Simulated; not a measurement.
# Cd4In4, PBE: a self-consistent calculation at fixed positions

Program: an electronic-structure code (development build), plane waves with its own PAW datasets. The cell is a known structure type with other elements put in, then strained and with its atoms displaced. It was generated, and needn't be a real material.

## Input

Lengths are in Å, energies in eV and positions fractional. Keys for the starting density, mixing and convergence are left out.

```yaml
crystal:
  lattice:
    - [6.795647, -0.010319, -0.019297]
    - [-0.009699, 6.341664, -0.030118]
    - [-0.01181, -0.019613, 4.150482]
  atoms:
    - { symbol: Cd, position: [0.191166, 0.994619, 0.273581] }
    - { symbol: Cd, position: [0.790638, 0.980104, 0.820965] }
    - { symbol: Cd, position: [0.694158, 0.49289, 0.794244] }
    - { symbol: Cd, position: [0.305709, 0.512777, 0.248854] }
    - { symbol: In, position: [0.572763, 0.216807, 0.257888] }
    - { symbol: In, position: [0.418812, 0.817859, 0.758458] }
    - { symbol: In, position: [0.071576, 0.295797, 0.771529] }
    - { symbol: In, position: [0.890931, 0.705276, 0.272405] }
kpoints:
  mp_grid: { grid: [3, 3, 4], shift: [0.5, 0.5, 0.0] }
magnetization:
  spin_polarized: false
scf:
  occupations: { method: fermi_dirac }
  lower_state_search: "off"
hamiltonian:
  pseudopotentials: { kind: paw }
  xc: pbe
basis:
  ecutwfc: 420
```

## Result

- Free energy: -55406.9035 eV per cell, -6925.8629 eV per atom (its zero depends on the PAW datasets)
- Energy extrapolated to zero smearing: -55406.8576 eV per cell
- Valence electrons: 132
- k-points at the start of the run: 19
- Spin: not polarised

Electrons near each atom are the smooth valence density's integral over a sphere (radii in Å: Cd 1.40, In 1.40). The spheres may overlap, only waves up to 11 Å⁻¹ are summed, and the values aren't ionic charges.

| Atom | Electrons |
|---|---|
| Cd 1 | 18.89 |
| Cd 2 | 18.94 |
| Cd 3 | 18.94 |
| Cd 4 | 18.87 |
| In 5 | 11.58 |
| In 6 | 11.57 |
| In 7 | 11.51 |
| In 8 | 11.58 |

Long-wave Fourier components of the smooth valence density, as its integral over the cell times exp(-iG·r), in electrons:

| h k l | d, Å | Re | Im |
|---|---|---|---|
| 1 0 0 | 6.795 | -2.42 | 2.36 |
| 0 1 0 | 6.341 | 0.59 | 2.76 |
| 1 -1 0 | 4.644 | 12.4 | -1.36 |
| 1 1 0 | 4.629 | 10.3 | -1.02 |
| 0 0 1 | 4.150 | 9.01 | -1.99 |
| 1 0 -1 | 3.551 | 36.4 | 10.7 |
| 1 0 1 | 3.533 | -37.4 | 9.85 |
| 0 1 -1 | 3.488 | -0.68 | -1.72 |
| 0 1 1 | 3.458 | 0.85 | -0.02 |
| 2 0 0 | 3.398 | -29.3 | -0.55 |
| 0 2 0 | 3.171 | 29.3 | 6.27 |
| 1 1 -1 | 3.107 | -23.6 | 6.68 |
| 1 -1 1 | 3.099 | -21.5 | 3.70 |
| 1 -1 -1 | 3.090 | 26.1 | 9.29 |

This state isn't known to be the ground state.
